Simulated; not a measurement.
# Ge4Co4Er4, a composed functional: a self-consistent calculation at fixed positions

Program: an electronic-structure code (development build), plane waves with its own PAW datasets. The cell is a known structure type with other elements put in, then strained and with its atoms displaced. It was generated, and needn't be a real material.

## Input

Lengths are in Å, energies in eV and positions fractional. Keys for the starting density, mixing and convergence are left out.

```yaml
crystal:
  lattice:
    - [6.839436, -0.030886, -0.047597]
    - [-0.019553, 4.345574, -0.02217]
    - [-0.049903, -0.036717, 7.135687]
  atoms:
    - { symbol: Ge, position: [0.778504, 0.221, 0.628715] }
    - { symbol: Ge, position: [0.76255, 0.756896, 0.132979] }
    - { symbol: Ge, position: [0.282301, 0.224253, 0.891482] }
    - { symbol: Ge, position: [0.234418, 0.750954, 0.377957] }
    - { symbol: Co, position: [0.148955, 0.230526, 0.553465] }
    - { symbol: Co, position: [0.34639, 0.749691, 0.050006] }
    - { symbol: Co, position: [0.628776, 0.214091, 0.898059] }
    - { symbol: Co, position: [0.854252, 0.764205, 0.461869] }
    - { symbol: Er, position: [0.0, 0.252804, 0.163784] }
    - { symbol: Er, position: [0.440945, 0.776047, 0.699311] }
    - { symbol: Er, position: [0.531006, 0.246507, 0.286758] }
    - { symbol: Er, position: [0.993778, 0.73764, 0.842073] }
kpoints:
  mp_grid: { grid: [3, 4, 3], shift: [0.0, 0.0, 0.0] }
magnetization:
  spin_polarized: false
scf:
  occupations: { method: fermi_dirac }
  lower_state_search: "off"
hamiltonian:
  pseudopotentials: { kind: paw }
  xc: { exchange: { b88: 0.71, pbe: 0.29 }, correlation: lyp }
basis:
  ecutwfc: 420
```

## Result

- Free energy: -86137.4768 eV per cell, -7178.1231 eV per atom (its zero depends on the PAW datasets)
- Energy extrapolated to zero smearing: -86136.3586 eV per cell
- Valence electrons: 212
- k-points at the start of the run: 19
- Spin: not polarised

Electrons near each atom are the smooth valence density's integral over a sphere (radii in Å: Ge 1.40, Co 1.39, Er 1.40). The spheres may overlap, only waves up to 11 Å⁻¹ are summed, and the values aren't ionic charges.

| Atom | Electrons |
|---|---|
| Ge 1 | 13.29 |
| Ge 2 | 13.28 |
| Ge 3 | 13.42 |
| Ge 4 | 13.18 |
| Co 5 | 16.62 |
| Co 6 | 16.79 |
| Co 7 | 16.85 |
| Co 8 | 16.65 |
| Er 9 | 20.24 |
| Er 10 | 20.30 |
| Er 11 | 20.10 |
| Er 12 | 20.21 |

Long-wave Fourier components of the smooth valence density, as its integral over the cell times exp(-iG·r), in electrons:

| h k l | d, Å | Re | Im |
|---|---|---|---|
| 0 0 1 | 7.135 | 8.35 | 4.20 |
| 1 0 0 | 6.839 | 2.79 | -4.28 |
| 1 0 -1 | 4.972 | -13.6 | 1.26 |
| 1 0 1 | 4.903 | -3.27 | -5.58 |
| 0 1 0 | 4.345 | 12.5 | 0.54 |
| 0 1 -1 | 3.728 | 7.07 | -6.03 |
| 0 1 1 | 3.694 | -10.7 | 5.31 |
| 1 -1 0 | 3.683 | -12.3 | -3.25 |
| 1 1 0 | 3.652 | 2.77 | 6.34 |
| 0 0 2 | 3.567 | -2.49 | 0.80 |
| 2 0 0 | 3.419 | 4.74 | 12.6 |
| 1 -1 1 | 3.274 | -10.1 | -11.7 |
| 1 1 -1 | 3.273 | 2.35 | 3.02 |
| 1 -1 -1 | 3.271 | -10.4 | 4.73 |

This state isn't known to be the ground state.
